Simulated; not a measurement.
# B, r2SCAN: a self-consistent calculation at fixed positions

Program: an electronic-structure code (development build), plane waves with its own PAW datasets. The system is an isolated atom, molecule or cluster in a periodic box.

## Input

Lengths are in Å, energies in eV and positions fractional. Keys for the starting density, mixing and convergence are left out.

```yaml
crystal:
  lattice:
    - [9.403441, 0.0, 0.0]
    - [0.0, 9.659237, 0.0]
    - [0.0, 0.0, 10.592799]
  atoms:
    - { symbol: B, position: [0.791997, 0.090327, 0.394986] }
kpoints:
  mp_grid: { grid: [1, 1, 1], shift: [0.0, 0.0, 0.0] }
magnetization:
  spin_polarized: false
scf:
  occupations: { method: fermi_dirac }
  lower_state_search: "off"
hamiltonian:
  pseudopotentials: { kind: paw }
  xc: r2scan
basis:
  ecutwfc: 500
```

## Result

- Free energy: -149.7969 eV per cell, -149.7969 eV per atom (its zero depends on the PAW datasets)
- Energy extrapolated to zero smearing: -149.6617 eV per cell
- Valence electrons: 3
- k-points at the start of the run: 1
- Spin: not polarised

Electrons near each atom are the smooth valence density's integral over a sphere (radii in Å: B 1.15). The spheres may overlap, only waves up to 11 Å⁻¹ are summed, and the values aren't ionic charges.

| Atom | Electrons |
|---|---|
| B 1 | 1.86 |

Long-wave Fourier components of the smooth valence density, as its integral over the cell times exp(-iG·r), in electrons:

| h k l | d, Å | Re | Im |
|---|---|---|---|
| 0 0 1 | 10.593 | -2.17 | -1.69 |
| 0 1 0 | 9.659 | 2.28 | -1.45 |
| 1 0 0 | 9.403 | 0.70 | 2.60 |
| 0 1 1 | 7.137 | -2.48 | -0.23 |
| 0 1 -1 | 7.137 | -0.84 | 2.34 |
| 1 0 1 | 7.032 | 0.95 | -2.28 |
| 1 0 -1 | 7.032 | -1.97 | -1.49 |
| 1 1 0 | 6.738 | 1.80 | 1.64 |
| 1 -1 0 | 6.738 | -0.73 | 2.32 |
| 1 1 1 | 5.685 | -0.38 | -2.21 |
| 1 1 -1 | 5.685 | -2.24 | -0.18 |
| 1 -1 1 | 5.685 | 1.84 | -1.28 |
| 1 -1 -1 | 5.685 | -0.78 | -2.10 |
| 0 0 2 | 5.296 | 0.53 | 2.08 |

This state isn't known to be the ground state.
